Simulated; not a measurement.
# Cl12Os3, PBE: a self-consistent calculation at fixed positions

Program: an electronic-structure code (development build), plane waves with its own PAW datasets. The cell is a slab in vacuum. It was generated, and needn't be a real material.

## Input

Lengths are in Å, energies in eV and positions fractional. Keys for the starting density, mixing and convergence are left out.

```yaml
crystal:
  lattice:
    - [5.847184, 0.0, 0.0]
    - [-0.350231, 6.82044, 0.0]
    - [0.0, 0.0, 22.20758277]
  atoms:
    - { symbol: Cl, position: [0.801761, 0.15215, 0.31586602] }
    - { symbol: Cl, position: [0.812295, 0.853281, 0.45381607] }
    - { symbol: Cl, position: [0.804047, 0.565544, 0.59272771] }
    - { symbol: Cl, position: [0.210667, 0.589173, 0.40275065] }
    - { symbol: Cl, position: [0.171499, 0.320047, 0.53811679] }
    - { symbol: Cl, position: [0.173621, 0.009741, 0.68413398] }
    - { symbol: Os, position: [0.986735, 0.856902, 0.35686161] }
    - { symbol: Os, position: [0.961618, 0.570366, 0.5055311] }
    - { symbol: Os, position: [0.969057, 0.278694, 0.62955895] }
    - { symbol: Cl, position: [0.258872, 0.052539, 0.40370028] }
    - { symbol: Cl, position: [0.270229, 0.773804, 0.53874845] }
    - { symbol: Cl, position: [0.291615, 0.47449, 0.67736093] }
    - { symbol: Cl, position: [0.742703, 0.659053, 0.32399214] }
    - { symbol: Cl, position: [0.719078, 0.371655, 0.45637092] }
    - { symbol: Cl, position: [0.695925, 0.068519, 0.60013755] }
kpoints:
  mp_grid: { grid: [3, 3, 1], shift: [0.0, 0.0, 0.0] }
magnetization:
  spin_polarized: false
scf:
  occupations: { method: fermi_dirac }
hamiltonian:
  pseudopotentials: { kind: paw }
  xc: pbe
basis:
  ecutwfc: 420
```

## Result

- Free energy: -47108.3384 eV per cell, -3140.5559 eV per atom (its zero depends on the PAW datasets)
- Energy extrapolated to zero smearing: -47108.0148 eV per cell
- Valence electrons: 132
- k-points at the start of the run: 5
- Spin: not polarised

Electrons near each atom are the smooth valence density's integral over a sphere (radii in Å: Cl 1.28, Os 1.40). The spheres may overlap, only waves up to 11 Å⁻¹ are summed, and the values aren't ionic charges.

| Atom | Electrons |
|---|---|
| Cl 1 | 6.10 |
| Cl 2 | 6.20 |
| Cl 3 | 6.41 |
| Cl 4 | 6.15 |
| Cl 5 | 6.29 |
| Cl 6 | 6.07 |
| Os 7 | 14.89 |
| Os 8 | 15.09 |
| Os 9 | 14.64 |
| Cl 10 | 6.21 |
| Cl 11 | 6.19 |
| Cl 12 | 6.10 |
| Cl 13 | 6.41 |
| Cl 14 | 6.27 |
| Cl 15 | 6.25 |

Long-wave Fourier components of the smooth valence density, as its integral over the cell times exp(-iG·r), in electrons:

| h k l | d, Å | Re | Im |
|---|---|---|---|
| 0 0 1 | 22.208 | -97.5 | -0.83 |
| 0 0 2 | 11.104 | 26.0 | -0.33 |
| 0 0 3 | 7.402 | 22.3 | 3.13 |
| 0 1 0 | 6.820 | -7.67 | 3.99 |
| 0 1 1 | 6.520 | 30.9 | -14.4 |
| 0 1 -1 | 6.520 | -9.22 | 4.55 |
| 1 0 0 | 5.840 | 46.4 | 6.86 |
| 0 1 2 | 5.812 | -42.3 | 19.1 |
| 0 1 -2 | 5.812 | 8.76 | -5.81 |
| 1 0 1 | 5.647 | -23.0 | -6.71 |
| 1 0 -1 | 5.647 | -46.8 | -4.03 |
| 0 0 4 | 5.552 | -21.8 | -5.04 |
| 1 0 2 | 5.168 | 4.83 | 2.22 |
| 1 0 -2 | 5.168 | 15.1 | 1.92 |

This state isn't known to be the ground state.
